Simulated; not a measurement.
# I2O6B2, r2SCAN: a self-consistent calculation at fixed positions

Program: an electronic-structure code (development build), plane waves with its own PAW datasets. The cell is a known structure type with other elements put in, then strained and with its atoms displaced. It was generated, and needn't be a real material.

## Input

Lengths are in Å, energies in eV and positions fractional. Keys for the starting density, mixing and convergence are left out.

```yaml
crystal:
  lattice:
    - [2.739928, 4.750265, 0.028734]
    - [-2.693849, 4.723661, 0.033723]
    - [-2.714533, 1.604167, 5.660607]
  atoms:
    - { symbol: I, position: [0.995562, 0.990781, 0.991337] }
    - { symbol: I, position: [0.466045, 0.999469, 0.469798] }
    - { symbol: O, position: [0.924244, 0.791348, 0.75384] }
    - { symbol: O, position: [0.205156, 0.246278, 0.756131] }
    - { symbol: O, position: [0.530628, 0.475197, 0.742852] }
    - { symbol: O, position: [0.054583, 0.196364, 0.2557] }
    - { symbol: O, position: [0.774212, 0.771119, 0.27341] }
    - { symbol: O, position: [0.474706, 0.46515, 0.258606] }
    - { symbol: B, position: [0.196553, 0.564355, 0.744924] }
    - { symbol: B, position: [0.760034, 0.497355, 0.261358] }
kpoints:
  mp_grid: { grid: [4, 5, 3], shift: [0.5, 0.0, 0.0] }
magnetization:
  spin_polarized: false
scf:
  occupations: { method: fermi_dirac }
  lower_state_search: "off"
hamiltonian:
  pseudopotentials: { kind: paw }
  xc: r2scan
total_charge: -1
basis:
  ecutwfc: 500
```

## Result

- Free energy: -18761.4253 eV per cell, -1876.1425 eV per atom (its zero depends on the PAW datasets)
- Energy extrapolated to zero smearing: -18761.3646 eV per cell
- Valence electrons: 77
- k-points at the start of the run: 30
- Spin: not polarised

Electrons near each atom are the smooth valence density's integral over a sphere (radii in Å: I 1.40, O 0.95, B 1.15). The spheres may overlap, only waves up to 11 Å⁻¹ are summed, and the values aren't ionic charges.

| Atom | Electrons |
|---|---|
| I 1 | 14.92 |
| I 2 | 14.96 |
| O 3 | 5.78 |
| O 4 | 5.58 |
| O 5 | 5.58 |
| O 6 | 5.65 |
| O 7 | 5.66 |
| O 8 | 5.58 |
| B 9 | 3.59 |
| B 10 | 3.08 |

Long-wave Fourier components of the smooth valence density, as its integral over the cell times exp(-iG·r), in electrons:

| h k l | d, Å | Re | Im |
|---|---|---|---|
| 0 0 1 | 5.647 | -1.17 | -1.71 |
| 1 0 0 | 4.565 | 2.52 | -1.38 |
| 1 1 0 | 4.546 | -0.76 | -0.09 |
| 0 1 1 | 4.533 | 0.13 | -2.50 |
| 1 1 1 | 4.158 | 15.3 | 5.98 |
| 1 0 -1 | 4.123 | 17.7 | -1.79 |
| 0 1 0 | 4.091 | 15.1 | -0.47 |
| 1 0 1 | 3.164 | 26.3 | 4.87 |
| 0 1 2 | 3.158 | 26.8 | 7.00 |
| 1 1 -1 | 3.136 | 27.6 | 1.23 |
| 0 0 2 | 2.824 | -9.05 | 6.70 |
| 1 1 2 | 2.773 | 2.07 | -6.14 |
| 1 0 -2 | 2.749 | -0.56 | -0.53 |
| 2 1 0 | 2.742 | 3.43 | 2.94 |

This state isn't known to be the ground state.
